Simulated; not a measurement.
# Na3In4Ni4, RPBE: a self-consistent calculation at fixed positions

Program: an electronic-structure code (development build), plane waves with its own PAW datasets. The cell is a known structure type with other elements put in, at an estimated volume. It was generated, and needn't be a real material.

## Input

Lengths are in Å, energies in eV and positions fractional. Keys for the starting density, mixing and convergence are left out.

```yaml
crystal:
  lattice:
    - [-3.700637, 3.700637, 3.700637]
    - [3.700637, -3.700637, 3.700637]
    - [3.700637, 3.700637, -3.700637]
  atoms:
    - { symbol: Na, position: [0.0, 0.5, 0.5] }
    - { symbol: Na, position: [0.5, 0.0, 0.5] }
    - { symbol: Na, position: [0.5, 0.5, 0.0] }
    - { symbol: In, position: [0.58, 0.58, 0.58] }
    - { symbol: In, position: [0.42, 0.0, 0.0] }
    - { symbol: In, position: [0.0, 0.0, 0.42] }
    - { symbol: In, position: [0.0, 0.42, 0.0] }
    - { symbol: Ni, position: [0.24, 0.24, 0.24] }
    - { symbol: Ni, position: [0.76, 0.0, 0.0] }
    - { symbol: Ni, position: [0.0, 0.0, 0.76] }
    - { symbol: Ni, position: [0.0, 0.76, 0.0] }
kpoints:
  mp_grid: { grid: [4, 4, 4], shift: [0.5, 0.5, 0.5] }
magnetization:
  spin_polarized: false
scf:
  occupations: { method: fermi_dirac }
  lower_state_search: "off"
hamiltonian:
  pseudopotentials: { kind: paw }
  xc: rpbe
basis:
  ecutwfc: 420
```

## Result

- Free energy: -50269.5289 eV per cell, -4569.9572 eV per atom (its zero depends on the PAW datasets)
- Energy extrapolated to zero smearing: -50269.4536 eV per cell
- Valence electrons: 151
- k-points at the start of the run: 6
- Spin: not polarised

Electrons near each atom are the smooth valence density's integral over a sphere (radii in Å: Na 1.40, In 1.40, Ni 1.38). The spheres may overlap, only waves up to 11 Å⁻¹ are summed, and the values aren't ionic charges.

| Atom | Electrons |
|---|---|
| Na 1 | 8.38 |
| Na 2 | 8.38 |
| Na 3 | 8.38 |
| In 4 | 11.80 |
| In 5 | 11.80 |
| In 6 | 11.80 |
| In 7 | 11.80 |
| Ni 8 | 17.98 |
| Ni 9 | 17.98 |
| Ni 10 | 17.98 |
| Ni 11 | 17.98 |

Long-wave Fourier components of the smooth valence density, as its integral over the cell times exp(-iG·r), in electrons:

| h k l | d, Å | Re | Im |
|---|---|---|---|
| 0 0 1 | 5.234 | 29.4 | 0.00 |
| 0 1 0 | 5.234 | 29.4 | 0.00 |
| 0 1 -1 | 5.234 | 29.4 | 0.00 |
| 1 0 0 | 5.234 | 29.4 | 0.00 |
| 1 0 -1 | 5.234 | 29.4 | 0.00 |
| 1 -1 0 | 5.234 | 29.4 | 0.00 |
| 1 -1 -1 | 3.701 | -5.98 | 0.00 |
| 1 1 -1 | 3.701 | -5.98 | 0.00 |
| 1 -1 1 | 3.701 | -5.98 | 0.00 |
| 2 0 -1 | 3.022 | -6.57 | -12.0 |
| 0 1 1 | 3.022 | -6.57 | 12.0 |
| 0 1 -2 | 3.022 | -6.57 | 12.0 |
| 0 2 -1 | 3.022 | -6.57 | -12.0 |
| 1 0 1 | 3.022 | -6.57 | 12.0 |

This state isn't known to be the ground state.
